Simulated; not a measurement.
# PbCu6O8, PBE +U: a self-consistent calculation at fixed positions

Program: an electronic-structure code (development build), plane waves with its own PAW datasets. The cell is strained, with displaced atoms. It was generated, and needn't be a real material.

## Input

Lengths are in Å, energies in eV and positions fractional. Keys for the starting density, mixing and convergence are left out.

```yaml
crystal:
  lattice:
    - [0.024087, 4.732045, 4.556934]
    - [4.71594, 0.028328, 4.552694]
    - [4.728566, 4.74043, 0.015701]
  atoms:
    - { symbol: Pb, position: [0.02718, 0.993604, 0.968278], spin: 0.0 }
    - { symbol: Cu, position: [0.970393, 0.016666, 0.505779], spin: 1.0 }
    - { symbol: Cu, position: [0.529791, 0.502372, 0.992014], spin: 1.0 }
    - { symbol: Cu, position: [0.518993, 0.001494, 0.979164], spin: 1.0 }
    - { symbol: Cu, position: [0.025836, 0.473205, 0.47073], spin: 1.0 }
    - { symbol: Cu, position: [0.531788, 0.017935, 0.497283], spin: 1.0 }
    - { symbol: Cu, position: [0.02968, 0.509256, 0.995471], spin: 1.0 }
    - { symbol: O, position: [0.157712, 0.100662, 0.169673], spin: 0.0 }
    - { symbol: O, position: [0.43659, 0.858079, 0.862874], spin: 0.0 }
    - { symbol: O, position: [0.130186, 0.138515, 0.552583], spin: 0.0 }
    - { symbol: O, position: [0.873401, 0.45572, 0.821849], spin: 0.0 }
    - { symbol: O, position: [0.574553, 0.166801, 0.142767], spin: 0.0 }
    - { symbol: O, position: [0.850156, 0.868307, 0.853522], spin: 0.0 }
    - { symbol: O, position: [0.146206, 0.539616, 0.16645], spin: 0.0 }
    - { symbol: O, position: [0.848733, 0.845906, 0.448012], spin: 0.0 }
kpoints:
  mp_grid: { grid: [4, 4, 4], shift: [0.5, 0.0, 0.5] }
magnetization:
  spin_polarized: true
scf:
  occupations: { method: fermi_dirac, width: 0.0168 }
hamiltonian:
  pseudopotentials: { kind: paw }
  xc: pbe
  hubbard:
    projectors: all-electron-ortho-atomic
    sites: [{ species: Cu, l: d, u_eff: 4.25 }]
basis:
  ecutwfc: 420
```

## Result

- Free energy: -56178.3618 eV per cell, -3745.2241 eV per atom (its zero depends on the PAW datasets)
- Energy extrapolated to zero smearing: -56178.3616 eV per cell
- Valence electrons: 176
- k-points at the start of the run: 32
- Spin: collinear
- Total spin moment of the cell: about 0.0 μB

Electrons near each atom are the smooth valence density's integral over a sphere (radii in Å: Pb 1.40, Cu 1.40, O 0.95). The spheres may overlap, only waves up to 11 Å⁻¹ are summed, and the values aren't ionic charges. The spin moments are the program's own, from other spheres that don't overlap.

| Atom | Electrons | Spin moment, μB |
|---|---|---|
| Pb 1 | 11.97 | 0.00 |
| Cu 2 | 19.64 | 0.44 |
| Cu 3 | 19.25 | 0.49 |
| Cu 4 | 19.27 | -0.46 |
| Cu 5 | 19.86 | 0.43 |
| Cu 6 | 19.13 | -0.45 |
| Cu 7 | 18.90 | -0.41 |
| O 8 | 5.60 | -0.10 |
| O 9 | 5.70 | -0.09 |
| O 10 | 5.71 | 0.09 |
| O 11 | 5.59 | 0.09 |
| O 12 | 5.62 | -0.05 |
| O 13 | 5.72 | -0.06 |
| O 14 | 5.81 | 0.05 |
| O 15 | 5.66 | -0.01 |

Long-wave Fourier components of the smooth valence density, as the integral over the cell of the density times exp(-iG·r), in electrons:

| h k l | d, Å | Re | Im |
|---|---|---|---|
| 1 1 1 | 5.404 | 19.9 | -1.09 |
| 0 0 1 | 5.380 | 18.9 | 2.55 |
| 1 0 0 | 5.368 | 21.4 | 4.23 |
| 0 1 0 | 5.361 | 21.6 | -4.60 |
| 1 0 1 | 4.722 | -37.8 | -5.72 |
| 0 1 1 | 4.710 | -34.7 | 13.9 |
| 1 1 0 | 4.547 | -32.3 | 7.87 |
| 1 1 2 | 3.348 | -17.0 | -1.16 |
| 1 -1 0 | 3.322 | -19.3 | 9.10 |
| 2 1 1 | 3.282 | -15.9 | 15.0 |
| 1 2 1 | 3.275 | -20.4 | -12.3 |
| 0 1 -1 | 3.268 | -17.8 | 2.34 |
| 1 0 -1 | 3.267 | -18.8 | -1.18 |
| 2 1 2 | 2.847 | -4.76 | 3.10 |

This state isn't known to be the ground state.
